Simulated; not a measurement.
# Re2Ga2Si2, r2SCAN: a self-consistent calculation at fixed positions

Program: an electronic-structure code (development build), plane waves with its own PAW datasets. The cell is strained, with displaced atoms. It was generated, and needn't be a real material.

## Input

Lengths are in Å, energies in eV and positions fractional. Keys for the starting density, mixing and convergence are left out.

```yaml
crystal:
  lattice:
    - [3.229301, -0.00607, 0.038915]
    - [-0.00607, 3.327233, 0.011777]
    - [0.098121, 0.029696, 8.311647]
  atoms:
    - { symbol: Re, position: [0.710497, 0.742047, 0.746996] }
    - { symbol: Re, position: [0.144677, 0.226714, 0.281932] }
    - { symbol: Ga, position: [0.297293, 0.215128, 0.909527] }
    - { symbol: Ga, position: [0.782238, 0.854339, 0.090789] }
    - { symbol: Si, position: [0.789059, 0.774167, 0.377874] }
    - { symbol: Si, position: [0.179316, 0.327147, 0.567558] }
kpoints:
  mp_grid: { grid: [6, 5, 2], shift: [0.0, 0.5, 0.0] }
magnetization:
  spin_polarized: false
scf:
  occupations: { method: fermi_dirac }
  lower_state_search: "off"
hamiltonian:
  pseudopotentials: { kind: paw }
  xc: r2scan
basis:
  ecutwfc: 500
```

## Result

- Free energy: -30617.9901 eV per cell, -5102.9984 eV per atom (its zero depends on the PAW datasets)
- Energy extrapolated to zero smearing: -30617.9713 eV per cell
- Valence electrons: 64
- k-points at the start of the run: 32
- Spin: not polarised

Electrons near each atom are the smooth valence density's integral over a sphere (radii in Å: Re 1.40, Ga 1.40, Si 1.40). The spheres may overlap, only waves up to 11 Å⁻¹ are summed, and the values aren't ionic charges.

| Atom | Electrons |
|---|---|
| Re 1 | 13.61 |
| Re 2 | 14.32 |
| Ga 3 | 12.42 |
| Ga 4 | 12.51 |
| Si 5 | 4.53 |
| Si 6 | 3.56 |

Long-wave Fourier components of the smooth valence density, as its integral over the cell times exp(-iG·r), in electrons:

| h k l | d, Å | Re | Im |
|---|---|---|---|
| 0 0 1 | 8.310 | 12.1 | -0.68 |
| 0 0 2 | 4.155 | -10.5 | 4.41 |
| 0 1 0 | 3.327 | 8.44 | -1.58 |
| 1 0 0 | 3.229 | 3.48 | 1.93 |
| 0 1 1 | 3.096 | -0.30 | -3.85 |
| 0 1 -1 | 3.081 | 13.4 | 4.25 |
| 1 0 1 | 3.034 | -6.28 | -8.26 |
| 1 0 -1 | 2.986 | 1.40 | 11.0 |
| 0 0 3 | 2.770 | 2.75 | -1.10 |
| 0 1 2 | 2.606 | 17.5 | -3.78 |
| 0 1 -2 | 2.588 | -13.3 | 0.65 |
| 1 0 2 | 2.579 | 13.6 | -3.92 |
| 1 0 -2 | 2.520 | -18.2 | 0.12 |
| 1 -1 0 | 2.321 | 25.1 | 3.84 |

This state isn't known to be the ground state.
